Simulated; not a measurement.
# NBa2H, PBE: a self-consistent calculation at fixed positions

Program: an electronic-structure code (development build), plane waves with its own PAW datasets. The cell is strained, with displaced atoms. It was generated, and needn't be a real material.

## Input

Lengths are in Å, energies in eV and positions fractional. Keys for the starting density, mixing and convergence are left out.

```yaml
crystal:
  lattice:
    - [4.040818, 0.030822, 0.07722]
    - [-1.993716, 3.45942, -0.111461]
    - [0.113225, -2.459281, 6.799193]
  atoms:
    - { symbol: "N", position: [0.519795, 0.005844, 0.505555] }
    - { symbol: Ba, position: [0.24162, 0.472142, 0.730524] }
    - { symbol: Ba, position: [0.763991, 0.538533, 0.281378] }
    - { symbol: H, position: [0.002076, 0.989355, 0.998189] }
kpoints:
  mp_grid: { grid: [5, 6, 3], shift: [0.5, 0.5, 0.5] }
magnetization:
  spin_polarized: false
scf:
  occupations: { method: fermi_dirac }
  lower_state_search: "off"
hamiltonian:
  pseudopotentials: { kind: paw }
  xc: pbe
basis:
  ecutwfc: 420
```

## Result

- Free energy: -12300.9214 eV per cell, -3075.2304 eV per atom (its zero depends on the PAW datasets)
- Energy extrapolated to zero smearing: -12300.9206 eV per cell
- Valence electrons: 26
- k-points at the start of the run: 45
- Spin: not polarised

Electrons near each atom are the smooth valence density's integral over a sphere (radii in Å: N 1.02, Ba 1.40, H 0.66). The spheres may overlap, only waves up to 11 Å⁻¹ are summed, and the values aren't ionic charges.

| Atom | Electrons |
|---|---|
| N 1 | 4.64 |
| Ba 2 | 7.43 |
| Ba 3 | 7.43 |
| H 4 | 0.61 |

Long-wave Fourier components of the smooth valence density, as its integral over the cell times exp(-iG·r), in electrons:

| h k l | d, Å | Re | Im |
|---|---|---|---|
| 0 0 1 | 6.742 | -6.43 | 0.28 |
| 1 0 0 | 3.471 | -2.45 | 0.49 |
| 0 1 -1 | 3.447 | -3.51 | 0.06 |
| 1 -1 0 | 3.385 | -1.90 | 0.30 |
| 0 0 2 | 3.371 | -3.16 | 0.34 |
| 1 -1 1 | 3.335 | -3.50 | -0.36 |
| 1 0 -1 | 3.308 | -3.39 | -0.52 |
| 0 1 0 | 3.242 | -3.08 | 0.17 |
| 0 1 -2 | 2.921 | 10.9 | 0.42 |
| 1 0 1 | 2.904 | 10.6 | -0.91 |
| 1 -1 -1 | 2.789 | 9.84 | 0.04 |
| 1 -1 2 | 2.706 | -1.43 | 0.39 |
| 1 0 -2 | 2.638 | -1.12 | 0.21 |
| 0 1 1 | 2.581 | -0.55 | 0.14 |

This state isn't known to be the ground state.
